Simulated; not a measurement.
# Pt2AgCu, PBE: a self-consistent calculation at fixed positions

Program: an electronic-structure code (development build), plane waves with its own PAW datasets. The cell is a known structure type with other elements put in, at an estimated volume. It was generated, and needn't be a real material.

## Input

Lengths are in Å, energies in eV and positions fractional. Keys for the starting density, mixing and convergence are left out.

```yaml
crystal:
  lattice:
    - [0.0, 3.05321406, 0.0]
    - [3.30214093, -1.52660753, 0.0]
    - [1.971339, 0.0, -6.07183996]
  atoms:
    - { symbol: Pt, position: [0.1457, 0.2914, 0.301] }
    - { symbol: Pt, position: [0.8543, 0.7086, 0.699] }
    - { symbol: Ag, position: [0.0, 0.0, 0.0] }
    - { symbol: Cu, position: [0.5, 0.0, 0.5] }
kpoints:
  mp_grid: { grid: [7, 6, 3], shift: [0.0, 0.0, 0.0] }
magnetization:
  spin_polarized: false
scf:
  occupations: { method: fermi_dirac }
  lower_state_search: "off"
hamiltonian:
  pseudopotentials: { kind: paw }
  xc: pbe
basis:
  ecutwfc: 420
```

## Result

- Free energy: -39253.6287 eV per cell, -9813.4072 eV per atom (its zero depends on the PAW datasets)
- Energy extrapolated to zero smearing: -39253.5937 eV per cell
- Valence electrons: 74
- k-points at the start of the run: 64
- Spin: not polarised

Electrons near each atom are the smooth valence density's integral over a sphere (radii in Å: Pt 1.40, Ag 1.40, Cu 1.40). The spheres may overlap, only waves up to 11 Å⁻¹ are summed, and the values aren't ionic charges.

| Atom | Electrons |
|---|---|
| Pt 1 | 17.72 |
| Pt 2 | 17.72 |
| Ag 3 | 18.37 |
| Cu 4 | 21.63 |

Long-wave Fourier components of the smooth valence density, as its integral over the cell times exp(-iG·r), in electrons:

| h k l | d, Å | Re | Im |
|---|---|---|---|
| 0 0 1 | 6.072 | -10.6 | 0.00 |
| 0 1 1 | 3.226 | -21.1 | 0.00 |
| 0 1 0 | 3.141 | 22.2 | 0.00 |
| 0 0 2 | 3.036 | 9.73 | 0.00 |
| 1 0 0 | 2.746 | 10.0 | 0.00 |
| 1 -1 0 | 2.746 | 10.0 | 0.00 |
| 1 0 1 | 2.639 | 6.99 | 0.00 |
| 1 -1 -1 | 2.639 | 6.99 | 0.00 |
| 0 1 2 | 2.625 | 39.6 | 0.00 |
| 0 1 -1 | 2.493 | 15.3 | 0.00 |
| 1 0 -1 | 2.384 | 32.5 | 0.00 |
| 1 -1 1 | 2.384 | 32.5 | 0.00 |
| 1 0 2 | 2.189 | -3.00 | 0.00 |
| 1 -1 -2 | 2.189 | -3.00 | 0.00 |

This state isn't known to be the ground state.
